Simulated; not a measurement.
# LaB6, a composed functional: a self-consistent calculation at fixed positions

Program: an electronic-structure code (development build), plane waves with its own PAW datasets. The cell is strained, with displaced atoms. It was generated, and needn't be a real material.

## Input

Lengths are in Å, energies in eV and positions fractional. Keys for the starting density, mixing and convergence are left out.

```yaml
crystal:
  lattice:
    - [4.291673, -0.007097, 0.006095]
    - [-0.007097, 4.271728, 0.069091]
    - [0.006095, 0.069091, 4.206916]
  atoms:
    - { symbol: La, position: [0.989988, 0.010791, 0.002121] }
    - { symbol: B, position: [0.198083, 0.503387, 0.510926] }
    - { symbol: B, position: [0.514922, 0.197145, 0.500646] }
    - { symbol: B, position: [0.798396, 0.494998, 0.498745] }
    - { symbol: B, position: [0.489827, 0.803656, 0.490963] }
    - { symbol: B, position: [0.517405, 0.486049, 0.204434] }
    - { symbol: B, position: [0.517809, 0.497473, 0.808017] }
kpoints:
  mp_grid: { grid: [3, 3, 3], shift: [0, 0, 0] }
magnetization:
  spin_polarized: false
scf:
  occupations: { method: fermi_dirac, width: 0.0129 }
hamiltonian:
  pseudopotentials: { kind: paw }
  xc: { exchange: pbesol, correlation: pbesol, exx: { coeff: 0.381 } }
basis:
  ecutwfc: 420
```

## Result

The hybrid ran on the mesh above. Its free energy and density were then corrected to a 4×4×4 mesh, by adding the change that a PBEsol run showed between the two meshes.

- Free energy: -7134.1586 eV per cell, -1019.1655 eV per atom (its zero depends on the PAW datasets)
- Valence electrons: 29
- k-points at the start of the run: 14
- Spin: not polarised

Electrons near each atom are the smooth valence density's integral over a sphere (radii in Å: La 1.40, B 1.15). The spheres may overlap, only waves up to 11 Å⁻¹ are summed, and the values aren't ionic charges.

| Atom | Electrons |
|---|---|
| La 1 | 8.05 |
| B 2 | 3.26 |
| B 3 | 3.44 |
| B 4 | 3.47 |
| B 5 | 3.33 |
| B 6 | 3.49 |
| B 7 | 3.37 |

Long-wave Fourier components of the smooth valence density, as its integral over the cell times exp(-iG·r), in electrons:

| h k l | d, Å | Re | Im |
|---|---|---|---|
| 1 0 0 | 4.292 | -0.71 | 0.95 |
| 0 1 0 | 4.270 | -0.68 | -0.68 |
| 0 0 1 | 4.205 | -0.68 | -0.12 |
| 0 1 1 | 3.046 | 4.94 | -0.42 |
| 1 -1 0 | 3.032 | 4.60 | 0.03 |
| 1 1 0 | 3.022 | 5.24 | -0.20 |
| 1 0 1 | 3.008 | 4.98 | 0.40 |
| 1 0 -1 | 2.999 | 4.77 | 0.18 |
| 0 1 -1 | 2.949 | 4.64 | -0.16 |
| 1 -1 -1 | 2.484 | 4.94 | 0.33 |
| 1 1 1 | 2.484 | 4.37 | -0.13 |
| 1 -1 1 | 2.435 | 4.49 | 0.19 |
| 1 1 -1 | 2.425 | 4.20 | 0.04 |
| 2 0 0 | 2.146 | 3.30 | -0.15 |

This state isn't known to be the ground state.
